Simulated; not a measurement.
# Sr2O2, LC-ωPBE: a self-consistent calculation at fixed positions

Program: an electronic-structure code (development build), plane waves with its own PAW datasets. The system is an isolated atom, molecule or cluster in a periodic box.

## Input

Lengths are in Å, energies in eV and positions fractional. Keys for the starting density, mixing and convergence are left out.

```yaml
crystal:
  lattice:
    - [14.963417, 0.0, 0.0]
    - [0.0, 14.963417, 0.0]
    - [0.0, 0.0, 14.963417]
  atoms:
    - { symbol: Sr, position: [0.5, 0.5, 0.5] }
    - { symbol: Sr, position: [0.6693328, 0.3306672, 0.5] }
    - { symbol: O, position: [0.427864227, 0.428541558, 0.631241498] }
    - { symbol: O, position: [0.571458442, 0.427864227, 0.368758502] }
kpoints:
  mp_grid: { grid: [1, 1, 1], shift: [0, 0, 0] }
magnetization:
  spin_polarized: false
scf:
  occupations: { method: fermi_dirac, width: 0.0306 }
hamiltonian:
  pseudopotentials: { kind: paw }
  xc: lc_wpbe
basis:
  ecutwfc: 420
```

## Result

- Free energy: -8218.6401 eV per cell, -2054.6600 eV per atom (its zero depends on the PAW datasets)
- Valence electrons: 32
- k-points at the start of the run: 1
- Spin: not polarised

Electrons near each atom are the smooth valence density's integral over a sphere (radii in Å: Sr 1.40, O 0.95). The spheres may overlap, only waves up to 11 Å⁻¹ are summed, and the values aren't ionic charges.

| Atom | Electrons |
|---|---|
| Sr 1 | 8.00 |
| Sr 2 | 7.85 |
| O 3 | 5.37 |
| O 4 | 5.43 |

Long-wave Fourier components of the smooth valence density, as its integral over the cell times exp(-iG·r), in electrons:

| h k l | d, Å | Re | Im |
|---|---|---|---|
| 0 0 1 | 14.963 | -26.7 | 0.08 |
| 0 1 0 | 14.963 | -25.4 | -13.7 |
| 1 0 0 | 14.963 | -25.5 | 7.60 |
| 0 1 1 | 10.581 | 20.9 | 11.3 |
| 0 1 -1 | 10.581 | 20.8 | 11.4 |
| 1 0 1 | 10.581 | 25.2 | -7.41 |
| 1 0 -1 | 10.581 | 16.5 | -7.26 |
| 1 1 0 | 10.581 | 27.8 | 5.33 |
| 1 -1 0 | 10.581 | 15.2 | -12.8 |
| 1 1 1 | 8.639 | -27.5 | -5.33 |
| 1 1 -1 | 8.639 | -19.8 | -1.80 |
| 1 -1 1 | 8.639 | -15.2 | 12.6 |
| 1 -1 -1 | 8.639 | -7.54 | 8.81 |
| 0 0 2 | 7.482 | 14.7 | -0.05 |

This state isn't known to be the ground state.
